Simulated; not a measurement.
# S4Cr2Cu2, r2SCAN +U: a self-consistent calculation at fixed positions

Program: an electronic-structure code (development build), plane waves with its own PAW datasets. The cell matches entry 1537383 of the Crystallography Open Database, at 1.034 times its volume per atom.

## Input

Lengths are in Å, energies in eV and positions fractional. Keys for the starting density, mixing and convergence are left out.

```yaml
crystal:
  lattice:
    - [1.76572901, 1.01944051, 6.36107416]
    - [-3.53145802, 2.03888102, 12.72214832]
    - [0.0, -2.03889113, 6.36107416]
  atoms:
    - { symbol: S, position: [0.26, 0.13, 0.26] }
    - { symbol: S, position: [0.26, 0.63, 0.26] }
    - { symbol: Cr, position: [0.86, 0.43, 0.86] }
    - { symbol: Cr, position: [0.86, 0.93, 0.86] }
    - { symbol: S, position: [0.13, 0.065, 0.13] }
    - { symbol: S, position: [0.13, 0.565, 0.13] }
    - { symbol: Cu, position: [0.0, 0.0, 0.0] }
    - { symbol: Cu, position: [0.0, 0.5, 0.0] }
kpoints:
  mp_grid: { grid: [6, 3, 6], shift: [0.0, 0.5, 0.0] }
magnetization:
  spin_polarized: true
scf:
  occupations: { method: fermi_dirac }
hamiltonian:
  pseudopotentials: { kind: paw }
  xc: r2scan
  hubbard:
    projectors: all-electron-ortho-atomic
    sites:
      - { species: Cr, l: d, u_eff: 2.84 }
      - { species: Cu, l: d, u_eff: 5.44 }
basis:
  ecutwfc: 500
```

## Result

- Free energy: -23649.6622 eV per cell, -2956.2078 eV per atom (its zero depends on the PAW datasets)
- Energy extrapolated to zero smearing: -23649.6495 eV per cell
- Valence electrons: 90
- k-points at the start of the run: 56 (the crystal's symmetry wasn't imposed)
- Spin: collinear
- Total spin moment of the cell: about 0.0 μB

Electrons near each atom are the smooth valence density's integral over a sphere (radii in Å: S 1.32, Cr 1.40, Cu 1.40). The spheres may overlap, only waves up to 11 Å⁻¹ are summed, and the values aren't ionic charges. The spin moments are the program's own, from other spheres that don't overlap.

| Atom | Electrons | Spin moment, μB |
|---|---|---|
| S 1 | 5.61 | 0.05 |
| S 2 | 5.61 | -0.05 |
| Cr 3 | 13.57 | 2.99 |
| Cr 4 | 13.57 | -2.99 |
| S 5 | 5.50 | 0.08 |
| S 6 | 5.50 | -0.08 |
| Cu 7 | 18.41 | -0.01 |
| Cu 8 | 18.41 | 0.01 |

Long-wave Fourier components of the smooth valence density, as its integral over the cell times exp(-iG·r), in electrons:

| h k l | d, Å | Re | Im |
|---|---|---|---|
| 1 2 1 | 6.361 | 7.69 | 15.4 |
| 2 4 2 | 3.180 | 36.1 | -8.54 |
| 0 2 0 | 3.020 | 44.6 | 5.33 |
| 1 0 0 | 3.020 | 44.6 | 5.32 |
| 0 0 1 | 3.020 | 44.6 | 5.32 |
| 0 2 1 | 2.912 | 20.1 | 13.8 |
| 1 0 1 | 2.912 | 20.1 | 13.8 |
| 1 2 0 | 2.912 | 20.1 | 13.8 |
| 1 2 2 | 2.575 | 11.4 | -6.61 |
| 1 4 1 | 2.575 | 11.4 | -6.61 |
| 2 2 1 | 2.575 | 11.4 | -6.61 |
| 1 4 2 | 2.387 | 18.3 | -15.4 |
| 2 2 2 | 2.387 | 18.3 | -15.4 |
| 2 4 1 | 2.387 | 18.3 | -15.4 |

This state isn't known to be the ground state.
